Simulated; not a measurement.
# Be2Li2P2, a composed functional: a self-consistent calculation at fixed positions

Program: an electronic-structure code (development build), plane waves with its own PAW datasets. The cell is a slab in vacuum. It was generated, and needn't be a real material.

## Input

Lengths are in Å, energies in eV and positions fractional. Keys for the starting density, mixing and convergence are left out.

```yaml
crystal:
  lattice:
    - [6.073856, 0.0, 0.0]
    - [0.050521, -3.633219, 0.0]
    - [0.0, 0.0, 18.91640191]
  atoms:
    - { symbol: Be, position: [0.005194, 0.989691, 0.45055188] }
    - { symbol: Be, position: [0.013864, 0.491008, 0.54694935] }
    - { symbol: Li, position: [0.672038, 0.981868, 0.5469999] }
    - { symbol: Li, position: [0.347429, 0.490246, 0.4493455] }
    - { symbol: P, position: [0.227879, 0.988339, 0.5506545] }
    - { symbol: P, position: [0.788746, 0.50495, 0.45086568] }
kpoints:
  mp_grid: { grid: [3, 5, 1], shift: [0.5, 0.0, 0.0] }
magnetization:
  spin_polarized: false
scf:
  occupations: { method: fermi_dirac, width: 0.0139 }
  lower_state_search: "off"
hamiltonian:
  pseudopotentials: { kind: paw }
  xc: { exchange: { b88: 0.24, rpw86: 0.76 }, correlation: pbe }
efield:
  axis: 3
  dipole_correction: true
basis:
  ecutwfc: 420
```

## Result

- Free energy: -2134.0531 eV per cell, -355.6755 eV per atom (its zero depends on the PAW datasets)
- Energy extrapolated to zero smearing: -2134.0531 eV per cell
- Valence electrons: 20
- k-points at the start of the run: 8
- Spin: not polarised

Electrons near each atom are the smooth valence density's integral over a sphere (radii in Å: Be 1.31, Li 1.40, P 1.39). The spheres may overlap, only waves up to 11 Å⁻¹ are summed, and the values aren't ionic charges.

| Atom | Electrons |
|---|---|
| Be 1 | 1.84 |
| Be 2 | 1.89 |
| Li 3 | 2.56 |
| Li 4 | 2.52 |
| P 5 | 4.50 |
| P 6 | 4.53 |

Long-wave Fourier components of the smooth valence density, as its integral over the cell times exp(-iG·r), in electrons:

| h k l | d, Å | Re | Im |
|---|---|---|---|
| 0 0 1 | 18.916 | -18.6 | -0.04 |
| 0 0 2 | 9.458 | 14.9 | 0.07 |
| 0 0 3 | 6.306 | -9.85 | -0.08 |
| 1 0 0 | 6.073 | 1.82 | -0.09 |
| 1 0 1 | 5.782 | -0.27 | 0.01 |
| 1 0 -1 | 5.782 | -3.02 | 0.10 |
| 1 0 2 | 5.110 | -1.06 | 0.10 |
| 1 0 -2 | 5.110 | 3.48 | -0.05 |
| 0 0 4 | 4.729 | 4.81 | 0.07 |
| 1 0 3 | 4.374 | 1.71 | -0.20 |
| 1 0 -3 | 4.374 | -3.10 | -0.06 |
| 0 0 5 | 3.783 | -0.64 | -0.03 |
| 1 0 4 | 3.731 | -1.54 | 0.26 |
| 1 0 -4 | 3.731 | 2.15 | 0.18 |

This state isn't known to be the ground state.
